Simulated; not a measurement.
# LiPtGa2, r2SCAN: a self-consistent calculation at fixed positions

Program: an electronic-structure code (development build), plane waves with its own PAW datasets. The cell is strained, with displaced atoms. It was generated, and needn't be a real material.

## Input

Lengths are in Å, energies in eV and positions fractional. Keys for the starting density, mixing and convergence are left out.

```yaml
crystal:
  lattice:
    - [-0.04354, 2.946606, 3.043656]
    - [3.025336, 0.012884, 2.987232]
    - [3.053695, 2.918541, -0.015475]
  atoms:
    - { symbol: Li, position: [0.0125, 0.028667, 0.012889] }
    - { symbol: Pt, position: [0.47983, 0.54163, 0.516347] }
    - { symbol: Ga, position: [0.229845, 0.297883, 0.249209] }
    - { symbol: Ga, position: [0.806976, 0.739245, 0.73825] }
kpoints:
  mp_grid: { grid: [5, 5, 5], shift: [0.5, 0.5, 0.0] }
magnetization:
  spin_polarized: false
scf:
  occupations: { method: fermi_dirac }
  lower_state_search: "off"
hamiltonian:
  pseudopotentials: { kind: paw }
  xc: r2scan
basis:
  ecutwfc: 500
```

## Result

- Free energy: -20324.6926 eV per cell, -5081.1732 eV per atom (its zero depends on the PAW datasets)
- Energy extrapolated to zero smearing: -20324.6765 eV per cell
- Valence electrons: 47
- k-points at the start of the run: 63
- Spin: not polarised

Electrons near each atom are the smooth valence density's integral over a sphere (radii in Å: Li 1.40, Pt 1.40, Ga 1.40). The spheres may overlap, only waves up to 11 Å⁻¹ are summed, and the values aren't ionic charges.

| Atom | Electrons |
|---|---|
| Li 1 | 3.18 |
| Pt 2 | 17.36 |
| Ga 3 | 12.34 |
| Ga 4 | 12.40 |

Long-wave Fourier components of the smooth valence density, as its integral over the cell times exp(-iG·r), in electrons:

| h k l | d, Å | Re | Im |
|---|---|---|---|
| 1 0 0 | 3.515 | -5.60 | -2.30 |
| 0 0 1 | 3.470 | -10.9 | 1.08 |
| 1 1 1 | 3.450 | -10.5 | 2.29 |
| 0 1 0 | 3.429 | -13.3 | 3.22 |
| 0 1 1 | 3.061 | -5.70 | -3.08 |
| 1 1 0 | 3.022 | -5.05 | 2.24 |
| 1 0 1 | 2.926 | -5.06 | 1.30 |
| 1 0 -1 | 2.176 | 22.6 | -0.53 |
| 1 2 1 | 2.126 | 21.1 | -8.45 |
| 1 -1 0 | 2.120 | 21.1 | 2.80 |
| 2 1 1 | 2.117 | 21.5 | -5.60 |
| 1 1 2 | 2.110 | 22.1 | -5.12 |
| 0 1 -1 | 2.088 | 22.2 | -3.42 |
| 1 -1 -1 | 1.853 | -9.20 | -2.10 |

This state isn't known to be the ground state.
